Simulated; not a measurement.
# Ga4Cl4Te4, PBE: a self-consistent calculation at fixed positions

Program: an electronic-structure code (development build), plane waves with its own PAW datasets. The cell is a slab in vacuum. It was generated, and needn't be a real material.

## Input

Lengths are in Å, energies in eV and positions fractional. Keys for the starting density, mixing and convergence are left out.

```yaml
crystal:
  lattice:
    - [5.845417, 0.0, 0.0]
    - [-0.030869, 14.522721, 0.0]
    - [0.0, 0.0, 19.08748185]
  atoms:
    - { symbol: Ga, position: [0.030265, 0.311223, 0.44580469] }
    - { symbol: Ga, position: [0.966475, 0.695009, 0.44329818] }
    - { symbol: Ga, position: [0.509817, 0.179738, 0.55590781] }
    - { symbol: Ga, position: [0.479799, 0.815201, 0.55671899] }
    - { symbol: Cl, position: [0.262658, 0.433085, 0.44365355] }
    - { symbol: Cl, position: [0.724246, 0.565271, 0.44328101] }
    - { symbol: Cl, position: [0.737741, 0.067425, 0.5457298] }
    - { symbol: Cl, position: [0.225839, 0.927893, 0.55267509] }
    - { symbol: Te, position: [0.266432, 0.160905, 0.4539277] }
    - { symbol: Te, position: [0.727261, 0.848425, 0.44643819] }
    - { symbol: Te, position: [0.716412, 0.343735, 0.54688434] }
    - { symbol: Te, position: [0.259807, 0.66538, 0.55425883] }
kpoints:
  mp_grid: { grid: [3, 2, 1], shift: [0.0, 0.5, 0.0] }
magnetization:
  spin_polarized: false
scf:
  occupations: { method: fermi_dirac }
hamiltonian:
  pseudopotentials: { kind: paw }
  xc: pbe
basis:
  ecutwfc: 420
efield:
  axis: 3
  dipole_correction: true
```

## Result

- Free energy: -47373.0314 eV per cell, -3947.7526 eV per atom (its zero depends on the PAW datasets)
- Energy extrapolated to zero smearing: -47372.9941 eV per cell
- Valence electrons: 144
- k-points at the start of the run: 3
- Spin: not polarised

Electrons near each atom are the smooth valence density's integral over a sphere (radii in Å: Ga 1.40, Cl 1.28, Te 1.40). The spheres may overlap, only waves up to 11 Å⁻¹ are summed, and the values aren't ionic charges.

| Atom | Electrons |
|---|---|
| Ga 1 | 11.91 |
| Ga 2 | 11.76 |
| Ga 3 | 12.18 |
| Ga 4 | 12.02 |
| Cl 5 | 6.17 |
| Cl 6 | 6.13 |
| Cl 7 | 6.24 |
| Cl 8 | 6.19 |
| Te 9 | 14.16 |
| Te 10 | 14.08 |
| Te 11 | 14.03 |
| Te 12 | 14.06 |

Long-wave Fourier components of the smooth valence density, as its integral over the cell times exp(-iG·r), in electrons:

| h k l | d, Å | Re | Im |
|---|---|---|---|
| 0 0 1 | 19.087 | -134 | -0.33 |
| 0 1 0 | 14.523 | 1.98 | 0.43 |
| 0 1 1 | 11.558 | -2.40 | 4.37 |
| 0 1 -1 | 11.558 | -1.67 | -4.18 |
| 0 0 2 | 9.544 | 107 | 0.52 |
| 0 1 2 | 7.976 | 2.82 | -9.07 |
| 0 1 -2 | 7.976 | 1.48 | 6.10 |
| 0 2 0 | 7.261 | -40.2 | 1.89 |
| 0 2 1 | 6.787 | 38.7 | -2.25 |
| 0 2 -1 | 6.787 | 36.5 | -1.19 |
| 0 0 3 | 6.362 | -68.9 | -0.50 |
| 1 0 0 | 5.845 | -8.34 | -0.89 |
| 0 1 3 | 5.828 | -3.05 | 12.5 |
| 0 1 -3 | 5.828 | -1.32 | -5.99 |

This state isn't known to be the ground state.
